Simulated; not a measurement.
# Cl8Nb2, r2SCAN +U: a self-consistent calculation at fixed positions

Program: an electronic-structure code (development build), plane waves with its own PAW datasets. The cell matches entry 4343693 of the Crystallography Open Database, at 1.001 times its volume per atom.

## Input

Lengths are in Å, energies in eV and positions fractional. Keys for the starting density, mixing and convergence are left out.

```yaml
crystal:
  lattice:
    - [-4.21922478, 3.41225599, 4.42450025]
    - [3.92257905, -3.41225599, 4.42450025]
    - [4.21922478, 3.41225599, -4.42450025]
  atoms:
    - { symbol: Cl, position: [0.66734, 0.19182, 0.52448] }
    - { symbol: Cl, position: [0.33266, 0.80818, 0.47552] }
    - { symbol: Cl, position: [0.26673, 0.7441, 0.96479] }
    - { symbol: Cl, position: [0.22069, 0.2559, 0.52263] }
    - { symbol: Cl, position: [0.73327, 0.2559, 0.03521] }
    - { symbol: Cl, position: [0.77931, 0.7441, 0.47737] }
    - { symbol: Cl, position: [0.2132, 0.24133, 0.02813] }
    - { symbol: Cl, position: [0.7868, 0.75867, 0.97187] }
    - { symbol: Nb, position: [0.22198, 0.0, 0.22198] }
    - { symbol: Nb, position: [0.77802, 0.0, 0.77802] }
kpoints:
  mp_grid: { grid: [4, 3, 4], shift: [0.0, 0.5, 0.0] }
magnetization:
  spin_polarized: false
scf:
  occupations: { method: fermi_dirac }
  lower_state_search: "off"
hamiltonian:
  pseudopotentials: { kind: paw }
  xc: r2scan
  hubbard:
    projectors: all-electron-ortho-atomic
    sites: [{ species: Nb, l: d, u_eff: 1.93 }]
basis:
  ecutwfc: 500
```

## Result

- Free energy: -17806.3360 eV per cell, -1780.6336 eV per atom (its zero depends on the PAW datasets)
- Energy extrapolated to zero smearing: -17806.3358 eV per cell
- Valence electrons: 82
- k-points at the start of the run: 26
- Spin: not polarised

Electrons near each atom are the smooth valence density's integral over a sphere (radii in Å: Cl 1.28, Nb 1.40). The spheres may overlap, only waves up to 11 Å⁻¹ are summed, and the values aren't ionic charges.

| Atom | Electrons |
|---|---|
| Cl 1 | 6.36 |
| Cl 2 | 6.36 |
| Cl 3 | 6.27 |
| Cl 4 | 6.27 |
| Cl 5 | 6.27 |
| Cl 6 | 6.27 |
| Cl 7 | 6.30 |
| Cl 8 | 6.30 |
| Nb 9 | 11.44 |
| Nb 10 | 11.44 |

Eigenvalues of the Hubbard occupation matrices (for one spin):

- Nb 9 4d: 0.25 0.26 0.32 0.40 0.59
- Nb 10 4d: 0.25 0.26 0.32 0.40 0.59

Long-wave Fourier components of the smooth valence density, as its integral over the cell times exp(-iG·r), in electrons:

| h k l | d, Å | Re | Im |
|---|---|---|---|
| 1 0 -1 | 6.092 | 25.6 | 0.00 |
| 0 1 0 | 5.892 | 24.9 | 0.00 |
| 0 1 -1 | 5.404 | 1.44 | 0.00 |
| 1 0 0 | 5.404 | 1.44 | 0.00 |
| 0 0 1 | 5.229 | 3.24 | 0.00 |
| 1 -1 0 | 5.229 | 3.24 | 0.00 |
| 1 1 -1 | 4.425 | 23.7 | 0.00 |
| 1 -1 -1 | 4.069 | 17.1 | 0.00 |
| 1 1 -2 | 3.414 | -1.12 | 0.00 |
| 2 0 -1 | 3.414 | -1.12 | 0.00 |
| 1 -1 1 | 3.412 | -13.9 | 0.00 |
| 0 2 -1 | 3.342 | 0.10 | 0.00 |
| 1 1 0 | 3.342 | 0.10 | 0.00 |
| 1 0 -2 | 3.283 | 0.60 | 0.00 |

This state isn't known to be the ground state.
